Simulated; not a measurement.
# Cd2Pd6O8, PBE: a self-consistent calculation at fixed positions

Program: an electronic-structure code (development build), plane waves with its own PAW datasets. The cell matches entry 1008076 of the Crystallography Open Database, at 1.035 times its volume per atom.

## Input

Lengths are in Å, energies in eV and positions fractional. Keys for the starting density, mixing and convergence are left out.

```yaml
crystal:
  lattice:
    - [5.808075, 0.0, 0.0]
    - [0.0, 5.808075, 0.0]
    - [0.0, 0.0, 5.808075]
  atoms:
    - { symbol: Cd, position: [0.0, 0.0, 0.0] }
    - { symbol: Cd, position: [0.5, 0.5, 0.5] }
    - { symbol: Pd, position: [0.25, 0.0, 0.5] }
    - { symbol: Pd, position: [0.5, 0.75, 0.0] }
    - { symbol: Pd, position: [0.75, 0.0, 0.5] }
    - { symbol: Pd, position: [0.5, 0.25, 0.0] }
    - { symbol: Pd, position: [0.0, 0.5, 0.75] }
    - { symbol: Pd, position: [0.0, 0.5, 0.25] }
    - { symbol: O, position: [0.25, 0.25, 0.25] }
    - { symbol: O, position: [0.25, 0.75, 0.75] }
    - { symbol: O, position: [0.75, 0.75, 0.25] }
    - { symbol: O, position: [0.75, 0.25, 0.75] }
    - { symbol: O, position: [0.75, 0.75, 0.75] }
    - { symbol: O, position: [0.75, 0.25, 0.25] }
    - { symbol: O, position: [0.25, 0.25, 0.75] }
    - { symbol: O, position: [0.25, 0.75, 0.25] }
kpoints:
  mp_grid: { grid: [3, 3, 3], shift: [0.0, 0.0, 0.0] }
magnetization:
  spin_polarized: false
scf:
  occupations: { method: fermi_dirac }
  lower_state_search: "off"
hamiltonian:
  pseudopotentials: { kind: paw }
  xc: pbe
basis:
  ecutwfc: 420
```

## Result

- Free energy: -62875.1845 eV per cell, -3929.6990 eV per atom (its zero depends on the PAW datasets)
- Energy extrapolated to zero smearing: -62875.1296 eV per cell
- Valence electrons: 196
- k-points at the start of the run: 4
- Spin: not polarised

Electrons near each atom are the smooth valence density's integral over a sphere (radii in Å: Cd 1.40, Pd 1.40, O 0.95). The spheres may overlap, only waves up to 11 Å⁻¹ are summed, and the values aren't ionic charges.

| Atom | Electrons |
|---|---|
| Cd 1 | 18.51 |
| Cd 2 | 18.51 |
| Pd 3 | 17.49 |
| Pd 4 | 17.49 |
| Pd 5 | 17.49 |
| Pd 6 | 17.49 |
| Pd 7 | 17.49 |
| Pd 8 | 17.49 |
| O 9 | 5.62 |
| O 10 | 5.62 |
| O 11 | 5.62 |
| O 12 | 5.62 |
| O 13 | 5.62 |
| O 14 | 5.62 |
| O 15 | 5.62 |
| O 16 | 5.62 |

Long-wave Fourier components of the smooth valence density, as its integral over the cell times exp(-iG·r), in electrons:

| h k l | d, Å | Re | Im |
|---|---|---|---|
| 0 1 1 | 4.107 | 3.61 | 0.00 |
| 0 1 -1 | 4.107 | 3.61 | 0.00 |
| 1 0 1 | 4.107 | 3.61 | 0.00 |
| 1 0 -1 | 4.107 | 3.61 | 0.00 |
| 1 1 0 | 4.107 | 3.61 | 0.00 |
| 1 -1 0 | 4.107 | 3.61 | 0.00 |
| 0 0 2 | 2.904 | 14.7 | 0.00 |
| 0 2 0 | 2.904 | 14.7 | 0.00 |
| 2 0 0 | 2.904 | 14.7 | 0.00 |
| 0 1 2 | 2.598 | 40.7 | 0.00 |
| 0 1 -2 | 2.598 | 40.7 | 0.00 |
| 0 2 1 | 2.598 | -40.7 | 0.00 |
| 0 2 -1 | 2.598 | -40.7 | 0.00 |
| 1 0 2 | 2.598 | -40.7 | 0.00 |

This state isn't known to be the ground state.
